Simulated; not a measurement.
# Zr8Bi4S16, r2SCAN: a self-consistent calculation at fixed positions

Program: an electronic-structure code (development build), plane waves with its own PAW datasets. The cell is a slab in vacuum. It was generated, and needn't be a real material.

## Input

Lengths are in Å, energies in eV and positions fractional. Keys for the starting density, mixing and convergence are left out.

```yaml
crystal:
  lattice:
    - [7.628219, 0.0, 0.0]
    - [3.913196, -6.830505, 0.0]
    - [0.0, 0.0, 28.22561594]
  atoms:
    - { symbol: Zr, position: [0.93325, 0.899968, 0.47269821] }
    - { symbol: Zr, position: [0.275782, 0.215443, 0.69873526] }
    - { symbol: Zr, position: [0.428122, 0.899942, 0.47175851] }
    - { symbol: Zr, position: [0.776409, 0.22, 0.69885511] }
    - { symbol: Zr, position: [0.929412, 0.399142, 0.47090565] }
    - { symbol: Zr, position: [0.26691, 0.722746, 0.69721019] }
    - { symbol: Zr, position: [0.767076, 0.738584, 0.3604001] }
    - { symbol: Zr, position: [0.096251, 0.061286, 0.5848426] }
    - { symbol: Bi, position: [0.088463, 0.079419, 0.32933775] }
    - { symbol: Bi, position: [0.432358, 0.399513, 0.5575356] }
    - { symbol: Bi, position: [0.424494, 0.405412, 0.38730846] }
    - { symbol: Bi, position: [0.768065, 0.725777, 0.61194377] }
    - { symbol: S, position: [0.592104, 0.565739, 0.41486559] }
    - { symbol: S, position: [0.933029, 0.893345, 0.64207944] }
    - { symbol: S, position: [0.416876, 0.911701, 0.30114489] }
    - { symbol: S, position: [0.754245, 0.232045, 0.52739646] }
    - { symbol: S, position: [0.589199, 0.070353, 0.41554301] }
    - { symbol: S, position: [0.939429, 0.387685, 0.64389805] }
    - { symbol: S, position: [0.088682, 0.071086, 0.41517564] }
    - { symbol: S, position: [0.433038, 0.380628, 0.6410911] }
    - { symbol: S, position: [0.08526, 0.576172, 0.41576274] }
    - { symbol: S, position: [0.427379, 0.88729, 0.64345252] }
    - { symbol: S, position: [0.91982, 0.915376, 0.30252579] }
    - { symbol: S, position: [0.262648, 0.230527, 0.52793839] }
    - { symbol: S, position: [0.418171, 0.415036, 0.30233993] }
    - { symbol: S, position: [0.769106, 0.732922, 0.52692313] }
    - { symbol: S, position: [0.909961, 0.417072, 0.30195085] }
    - { symbol: S, position: [0.262106, 0.726264, 0.52834832] }
kpoints:
  mp_grid: { grid: [3, 3, 1], shift: [0.5, 0.5, 0.0] }
magnetization:
  spin_polarized: false
scf:
  occupations: { method: fermi_dirac, width: 0.0377 }
  lower_state_search: "off"
hamiltonian:
  pseudopotentials: { kind: paw }
  xc: r2scan
efield:
  axis: 3
  dipole_correction: true
basis:
  ecutwfc: 500
```

## Result

- Free energy: -97706.7375 eV per cell, -3489.5263 eV per atom (its zero depends on the PAW datasets)
- Energy extrapolated to zero smearing: -97706.6850 eV per cell
- Valence electrons: 252
- k-points at the start of the run: 5
- Spin: not polarised

Electrons near each atom are the smooth valence density's integral over a sphere (radii in Å: Zr 1.40, Bi 1.40, S 1.32). The spheres may overlap, only waves up to 11 Å⁻¹ are summed, and the values aren't ionic charges.

| Atom | Electrons |
|---|---|
| Zr 1 | 9.81 |
| Zr 2 | 9.73 |
| Zr 3 | 9.77 |
| Zr 4 | 9.71 |
| Zr 5 | 9.78 |
| Zr 6 | 9.72 |
| Zr 7 | 9.66 |
| Zr 8 | 9.80 |
| Bi 9 | 13.07 |
| Bi 10 | 13.21 |
| Bi 11 | 13.14 |
| Bi 12 | 13.09 |
| S 13 | 5.51 |
| S 14 | 5.48 |
| S 15 | 5.30 |
| S 16 | 5.55 |
| S 17 | 5.46 |
| S 18 | 5.43 |
| S 19 | 5.46 |
| S 20 | 5.47 |
| S 21 | 5.53 |
| S 22 | 5.48 |
| S 23 | 5.29 |
| S 24 | 5.48 |
| S 25 | 5.13 |
| S 26 | 5.50 |
| S 27 | 5.23 |
| S 28 | 5.50 |

Long-wave Fourier components of the smooth valence density, as its integral over the cell times exp(-iG·r), in electrons:

| h k l | d, Å | Re | Im |
|---|---|---|---|
| 0 0 1 | 28.226 | -174 | 4.53 |
| 0 0 2 | 14.113 | 25.3 | -1.34 |
| 0 0 3 | 9.409 | 50.1 | -4.89 |
| 0 0 4 | 7.056 | -20.2 | 5.40 |
| 0 1 0 | 6.830 | 7.56 | -6.25 |
| 1 1 0 | 6.701 | 7.60 | -5.33 |
| 0 1 1 | 6.639 | 2.20 | -1.19 |
| 0 1 -1 | 6.639 | -7.29 | 1.37 |
| 1 0 0 | 6.619 | 6.79 | -7.07 |
| 1 1 1 | 6.520 | -4.91 | 6.46 |
| 1 1 -1 | 6.520 | 2.32 | -3.15 |
| 1 0 1 | 6.444 | 1.81 | -3.29 |
| 1 0 -1 | 6.444 | -8.51 | 4.96 |
| 0 1 2 | 6.148 | -6.57 | 8.05 |

This state isn't known to be the ground state.
